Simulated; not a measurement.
# H4Pb2Cd2, r2SCAN: a self-consistent calculation at fixed positions

Program: an electronic-structure code (development build), plane waves with its own PAW datasets. The cell is a known structure type with other elements put in, then strained and with its atoms displaced. It was generated, and needn't be a real material.

## Input

Lengths are in Å, energies in eV and positions fractional. Keys for the starting density, mixing and convergence are left out.

```yaml
crystal:
  lattice:
    - [-5.17425, -0.0071, -0.027073]
    - [0.018234, -3.489246, 4.509872]
    - [0.027691, 3.482913, 4.504899]
  atoms:
    - { symbol: H, position: [0.758774, 0.358795, 0.022703] }
    - { symbol: H, position: [0.230628, 0.99827, 0.329116] }
    - { symbol: H, position: [0.720156, 0.971982, 0.675436] }
    - { symbol: H, position: [0.266336, 0.674613, 0.955169] }
    - { symbol: Pb, position: [0.70059, 0.773428, 0.231259] }
    - { symbol: Pb, position: [0.237255, 0.212761, 0.751728] }
    - { symbol: Cd, position: [0.95666, 0.509243, 0.514096] }
    - { symbol: Cd, position: [0.528603, 0.48653, 0.493517] }
kpoints:
  mp_grid: { grid: [4, 3, 3], shift: [0.0, 0.0, 0.5] }
magnetization:
  spin_polarized: false
scf:
  occupations: { method: fermi_dirac }
  lower_state_search: "off"
hamiltonian:
  pseudopotentials: { kind: paw }
  xc: r2scan
basis:
  ecutwfc: 500
```

## Result

- Free energy: -40425.0035 eV per cell, -5053.1254 eV per atom (its zero depends on the PAW datasets)
- Energy extrapolated to zero smearing: -40424.9661 eV per cell
- Valence electrons: 72
- k-points at the start of the run: 19
- Spin: not polarised

Electrons near each atom are the smooth valence density's integral over a sphere (radii in Å: H 0.66, Pb 1.40, Cd 1.40). The spheres may overlap, only waves up to 11 Å⁻¹ are summed, and the values aren't ionic charges.

| Atom | Electrons |
|---|---|
| H 1 | 0.50 |
| H 2 | 0.51 |
| H 3 | 0.50 |
| H 4 | 0.50 |
| Pb 5 | 12.50 |
| Pb 6 | 12.17 |
| Cd 7 | 19.45 |
| Cd 8 | 19.71 |

Long-wave Fourier components of the smooth valence density, as its integral over the cell times exp(-iG·r), in electrons:

| h k l | d, Å | Re | Im |
|---|---|---|---|
| 0 1 0 | 5.519 | -29.7 | 0.00 |
| 0 0 1 | 5.511 | -32.3 | 1.05 |
| 1 0 0 | 5.174 | -2.92 | 7.18 |
| 0 1 1 | 4.507 | 50.4 | 1.60 |
| 1 0 -1 | 3.788 | -16.3 | -11.0 |
| 1 -1 0 | 3.783 | 16.1 | -6.35 |
| 1 1 0 | 3.767 | -16.0 | -9.36 |
| 1 0 1 | 3.756 | 16.2 | -0.75 |
| 0 1 -1 | 3.486 | 11.7 | 1.25 |
| 1 -1 -1 | 3.416 | -4.33 | 10.0 |
| 1 1 1 | 3.381 | -0.04 | 2.27 |
| 1 1 -1 | 2.895 | 0.11 | 5.38 |
| 1 -1 1 | 2.887 | 2.46 | 6.89 |
| 0 2 1 | 2.761 | -21.7 | 0.40 |

This state isn't known to be the ground state.
